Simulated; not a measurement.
# Ba2Cr2O8, r2SCAN: a self-consistent calculation at fixed positions

Program: an electronic-structure code (development build), plane waves with its own PAW datasets. The cell is a known structure type with other elements put in, at an estimated volume. It was generated, and needn't be a real material.

## Input

Lengths are in Å, energies in eV and positions fractional. Keys for the starting density, mixing and convergence are left out.

```yaml
crystal:
  lattice:
    - [0.0, 5.599277, 0.0]
    - [5.599277, 0.0, 0.0]
    - [2.799639, 2.799639, -6.431215]
  atoms:
    - { symbol: Ba, position: [0.875, 0.625, 0.75] }
    - { symbol: Ba, position: [0.125, 0.375, 0.25] }
    - { symbol: Cr, position: [0.375, 0.125, 0.75] }
    - { symbol: Cr, position: [0.625, 0.875, 0.25] }
    - { symbol: O, position: [0.18532, 0.27827, 0.90008] }
    - { symbol: O, position: [0.77827, 0.9146, 0.40008] }
    - { symbol: O, position: [0.4146, 0.82165, 0.90008] }
    - { symbol: O, position: [0.32165, 0.68532, 0.40008] }
    - { symbol: O, position: [0.81468, 0.72173, 0.09992] }
    - { symbol: O, position: [0.22173, 0.0854, 0.59992] }
    - { symbol: O, position: [0.5854, 0.17835, 0.09992] }
    - { symbol: O, position: [0.67835, 0.31468, 0.59992] }
kpoints:
  mp_grid: { grid: [4, 4, 3], shift: [0.0, 0.0, 0.5] }
magnetization:
  spin_polarized: false
scf:
  occupations: { method: fermi_dirac }
  lower_state_search: "off"
hamiltonian:
  pseudopotentials: { kind: paw }
  xc: r2scan
basis:
  ecutwfc: 500
```

## Result

- Free energy: -23251.5895 eV per cell, -1937.6325 eV per atom (its zero depends on the PAW datasets)
- Energy extrapolated to zero smearing: -23251.5895 eV per cell
- Valence electrons: 96
- k-points at the start of the run: 26
- Spin: not polarised

Electrons near each atom are the smooth valence density's integral over a sphere (radii in Å: Ba 1.40, Cr 1.40, O 0.95). The spheres may overlap, only waves up to 11 Å⁻¹ are summed, and the values aren't ionic charges.

| Atom | Electrons |
|---|---|
| Ba 1 | 7.32 |
| Ba 2 | 7.32 |
| Cr 3 | 15.60 |
| Cr 4 | 15.60 |
| O 5 | 5.63 |
| O 6 | 5.63 |
| O 7 | 5.63 |
| O 8 | 5.63 |
| O 9 | 5.63 |
| O 10 | 5.63 |
| O 11 | 5.63 |
| O 12 | 5.63 |

Long-wave Fourier components of the smooth valence density, as its integral over the cell times exp(-iG·r), in electrons:

| h k l | d, Å | Re | Im |
|---|---|---|---|
| 0 1 0 | 5.134 | 15.3 | 0.00 |
| 0 1 1 | 5.134 | 15.3 | 0.00 |
| 1 0 0 | 5.134 | -15.3 | 0.00 |
| 1 0 1 | 5.134 | 15.3 | 0.00 |
| 0 1 -1 | 3.404 | -18.0 | 0.00 |
| 1 0 2 | 3.404 | 18.0 | 0.00 |
| 0 1 2 | 3.404 | -18.0 | 0.00 |
| 1 0 -1 | 3.404 | -18.0 | 0.00 |
| 1 1 0 | 3.372 | -30.1 | 0.00 |
| 1 1 2 | 3.372 | 30.1 | 0.00 |
| 1 -1 1 | 3.372 | 30.1 | 0.00 |
| 1 -1 -1 | 3.372 | -30.1 | 0.00 |
| 0 0 2 | 3.216 | -15.2 | 0.00 |
| 0 2 1 | 2.800 | 9.19 | 0.00 |

This state isn't known to be the ground state.
